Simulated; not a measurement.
# Te2Cu3O6Br2, PBE: a self-consistent calculation at fixed positions

Program: an electronic-structure code (development build), plane waves with its own PAW datasets. The cell is strained, with displaced atoms. It was generated, and needn't be a real material.

## Input

Lengths are in Å, energies in eV and positions fractional. Keys for the starting density, mixing and convergence are left out.

```yaml
crystal:
  lattice:
    - [-8.358121, -0.021933, -0.014486]
    - [-1.419951, -3.203314, 4.560861]
    - [-1.403158, 3.209103, 4.570207]
  atoms:
    - { symbol: Te, position: [0.762252, 0.65855, 0.646814] }
    - { symbol: Te, position: [0.242529, 0.349416, 0.335275] }
    - { symbol: Cu, position: [0.648038, 0.061365, 0.073866] }
    - { symbol: Cu, position: [0.357648, 0.915789, 0.925125] }
    - { symbol: O, position: [0.632441, 0.401059, 0.762124] }
    - { symbol: O, position: [0.365514, 0.213907, 0.614811] }
    - { symbol: O, position: [0.360966, 0.610386, 0.231582] }
    - { symbol: O, position: [0.641598, 0.781627, 0.373622] }
    - { symbol: Cu, position: [0.486314, 0.502537, 0.500541] }
    - { symbol: O, position: [0.374651, 0.135177, 0.158755] }
    - { symbol: O, position: [0.624004, 0.877761, 0.847472] }
    - { symbol: Br, position: [0.864881, 0.202132, 0.216744] }
    - { symbol: Br, position: [0.141982, 0.784606, 0.788376] }
kpoints:
  mp_grid: { grid: [3, 4, 4], shift: [0.0, 0.5, 0.5] }
magnetization:
  spin_polarized: false
scf:
  occupations: { method: fermi_dirac }
  lower_state_search: "off"
hamiltonian:
  pseudopotentials: { kind: paw }
  xc: pbe
basis:
  ecutwfc: 420
```

## Result

- Free energy: -42799.7702 eV per cell, -3292.2900 eV per atom (its zero depends on the PAW datasets)
- Energy extrapolated to zero smearing: -42799.6715 eV per cell
- Valence electrons: 139
- k-points at the start of the run: 24
- Spin: not polarised

Electrons near each atom are the smooth valence density's integral over a sphere (radii in Å: Te 1.40, Cu 1.40, O 0.95, Br 1.40). The spheres may overlap, only waves up to 11 Å⁻¹ are summed, and the values aren't ionic charges.

| Atom | Electrons |
|---|---|
| Te 1 | 14.54 |
| Te 2 | 14.76 |
| Cu 3 | 18.68 |
| Cu 4 | 18.61 |
| O 5 | 5.71 |
| O 6 | 5.71 |
| O 7 | 5.80 |
| O 8 | 5.73 |
| Cu 9 | 18.79 |
| O 10 | 5.68 |
| O 11 | 5.62 |
| Br 12 | 6.02 |
| Br 13 | 6.02 |

Long-wave Fourier components of the smooth valence density, as its integral over the cell times exp(-iG·r), in electrons:

| h k l | d, Å | Re | Im |
|---|---|---|---|
| 1 0 0 | 7.989 | -53.7 | -1.38 |
| 0 0 1 | 5.256 | 0.83 | -1.08 |
| 0 1 0 | 5.241 | 3.10 | 2.93 |
| 1 1 0 | 4.779 | -11.7 | 2.15 |
| 1 0 1 | 4.765 | -10.6 | 0.21 |
| 1 1 1 | 4.589 | 12.5 | 0.17 |
| 0 1 1 | 4.568 | 27.9 | 1.01 |
| 1 0 -1 | 4.093 | 8.20 | 0.90 |
| 1 -1 0 | 4.071 | 7.21 | 4.52 |
| 2 0 0 | 3.995 | -19.0 | 3.78 |
| 2 1 1 | 3.571 | -6.89 | 0.38 |
| 1 -1 -1 | 3.542 | -83.3 | 3.34 |
| 2 1 0 | 3.481 | -8.00 | -4.11 |
| 2 0 1 | 3.466 | -7.44 | -1.53 |

This state isn't known to be the ground state.
